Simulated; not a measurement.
# Cd3Y, a composed functional: a self-consistent calculation at fixed positions

Program: an electronic-structure code (development build), plane waves with its own PAW datasets. The cell matches entry 1525190 of the Crystallography Open Database, at 1.002 times its volume per atom.

## Input

Lengths are in Å, energies in eV and positions fractional. Keys for the starting density, mixing and convergence are left out.

```yaml
crystal:
  lattice:
    - [0.0, 3.709072, 3.709072]
    - [3.709072, 0.0, 3.709072]
    - [3.709072, 3.709072, 0.0]
  atoms:
    - { symbol: Cd, position: [0.25, 0.25, 0.25] }
    - { symbol: Cd, position: [0.75, 0.75, 0.75] }
    - { symbol: "Y", position: [0.0, 0.0, 0.0] }
    - { symbol: Cd, position: [0.5, 0.5, 0.5] }
kpoints:
  mp_grid: { grid: [4, 4, 4], shift: [0.0, 0.0, 0.0] }
magnetization:
  spin_polarized: false
scf:
  occupations: { method: fermi_dirac }
  lower_state_search: "off"
hamiltonian:
  pseudopotentials: { kind: paw }
  xc: { exchange: r2scan, correlation: pbe }
basis:
  ecutwfc: 500
```

## Result

- Free energy: -28663.6256 eV per cell, -7165.9064 eV per atom (its zero depends on the PAW datasets)
- Energy extrapolated to zero smearing: -28663.6175 eV per cell
- Valence electrons: 71
- k-points at the start of the run: 8
- Spin: not polarised

Electrons near each atom are the smooth valence density's integral over a sphere (radii in Å: Cd 1.40, Y 1.40). The spheres may overlap, only waves up to 11 Å⁻¹ are summed, and the values aren't ionic charges.

| Atom | Electrons |
|---|---|
| Cd 1 | 18.73 |
| Cd 2 | 18.73 |
| Y 3 | 8.76 |
| Cd 4 | 18.62 |

Long-wave Fourier components of the smooth valence density, as the integral over the cell of the density times exp(-iG·r), in electrons:

| h k l | d, Å | Re | Im |
|---|---|---|---|
| 0 0 1 | 4.283 | -9.05 | 0.00 |
| 0 1 0 | 4.283 | -9.05 | 0.00 |
| 1 0 0 | 4.283 | -9.05 | 0.00 |
| 1 1 1 | 4.283 | -9.05 | 0.00 |
| 0 1 1 | 3.709 | -8.87 | 0.00 |
| 1 0 1 | 3.709 | -8.87 | 0.00 |
| 1 1 0 | 3.709 | -8.87 | 0.00 |
| 1 2 1 | 2.623 | 40.8 | 0.00 |
| 2 1 1 | 2.623 | 40.8 | 0.00 |
| 0 1 -1 | 2.623 | 40.8 | 0.00 |
| 1 0 -1 | 2.623 | 40.8 | 0.00 |
| 1 1 2 | 2.623 | 40.8 | 0.00 |
| 1 -1 0 | 2.623 | 40.8 | 0.00 |
| 0 1 2 | 2.237 | -6.96 | 0.00 |

This state isn't known to be the ground state.
